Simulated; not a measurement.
# Pb2Pt4O8, r2SCAN: a self-consistent calculation at fixed positions

Program: an electronic-structure code (development build), plane waves with its own PAW datasets. The cell is a known structure type with other elements put in, at an estimated volume, with no exact symmetry. It was generated, and needn't be a real material.

## Input

Lengths are in Å, energies in eV and positions fractional. Keys for the starting density, mixing and convergence are left out.

```yaml
crystal:
  lattice:
    - [6.15390573, -0.1164186, -0.03806987]
    - [-2.96794155, 5.97214317, 0.19833791]
    - [-1.80045005, -1.39977245, 5.08341524]
  atoms:
    - { symbol: Pb, position: [0.737187, 0.865108, 0.115911] }
    - { symbol: Pb, position: [0.225439, 0.115784, 0.853884] }
    - { symbol: Pt, position: [0.003452, 0.484226, 0.522236] }
    - { symbol: Pt, position: [0.491331, 0.980955, 0.50084] }
    - { symbol: Pt, position: [0.010478, 0.516855, 0.991211] }
    - { symbol: Pt, position: [0.517513, 0.531195, 0.520951] }
    - { symbol: O, position: [0.588655, 0.284211, 0.325122] }
    - { symbol: O, position: [0.375358, 0.713019, 0.689183] }
    - { symbol: O, position: [0.31604, 0.445054, 0.119954] }
    - { symbol: O, position: [0.656318, 0.501268, 0.875366] }
    - { symbol: O, position: [0.185607, 0.862224, 0.192998] }
    - { symbol: O, position: [0.855735, 0.17692, 0.845446] }
    - { symbol: O, position: [0.139821, 0.278615, 0.484984] }
    - { symbol: O, position: [0.865815, 0.701162, 0.532851] }
kpoints:
  mp_grid: { grid: [4, 3, 4], shift: [0.5, 0.5, 0.0] }
magnetization:
  spin_polarized: false
scf:
  occupations: { method: methfessel_paxton, width: 0.0365 }
  lower_state_search: "off"
hamiltonian:
  pseudopotentials: { kind: paw }
  xc: r2scan
basis:
  ecutwfc: 500
```

## Result

- Free energy: -78525.1443 eV per cell, -5608.9389 eV per atom (its zero depends on the PAW datasets)
- Energy extrapolated to zero smearing: -78525.1441 eV per cell
- Valence electrons: 148
- k-points at the start of the run: 24
- Spin: not polarised

Electrons near each atom are the smooth valence density's integral over a sphere (radii in Å: Pb 1.40, Pt 1.40, O 0.95). The spheres may overlap, only waves up to 11 Å⁻¹ are summed, and the values aren't ionic charges.

| Atom | Electrons |
|---|---|
| Pb 1 | 11.79 |
| Pb 2 | 11.85 |
| Pt 3 | 17.47 |
| Pt 4 | 17.17 |
| Pt 5 | 17.18 |
| Pt 6 | 17.46 |
| O 7 | 5.57 |
| O 8 | 5.73 |
| O 9 | 5.66 |
| O 10 | 5.71 |
| O 11 | 5.70 |
| O 12 | 5.64 |
| O 13 | 5.70 |
| O 14 | 5.76 |

Long-wave Fourier components of the smooth valence density, as the integral over the cell of the density times exp(-iG·r), in electrons:

| h k l | d, Å | Re | Im |
|---|---|---|---|
| 0 1 0 | 5.741 | -24.2 | 3.03 |
| 1 -1 0 | 5.358 | -10.2 | 2.84 |
| 0 0 1 | 5.114 | -17.0 | 6.55 |
| 1 0 0 | 5.018 | -0.10 | -2.66 |
| 1 0 -1 | 4.600 | 18.9 | -3.14 |
| 0 1 -1 | 4.383 | 1.77 | 2.93 |
| 1 -1 -1 | 4.120 | 8.38 | -0.68 |
| 0 1 1 | 3.428 | 10.6 | -5.97 |
| 1 -1 1 | 3.385 | 5.96 | -1.25 |
| 1 -2 0 | 3.322 | 0.90 | 0.82 |
| 1 1 -1 | 3.223 | -14.2 | 5.68 |
| 1 1 0 | 3.082 | -22.2 | -7.10 |
| 1 0 1 | 3.034 | 20.7 | 3.30 |
| 2 -1 -1 | 2.987 | -25.4 | -0.42 |

This state isn't known to be the ground state.
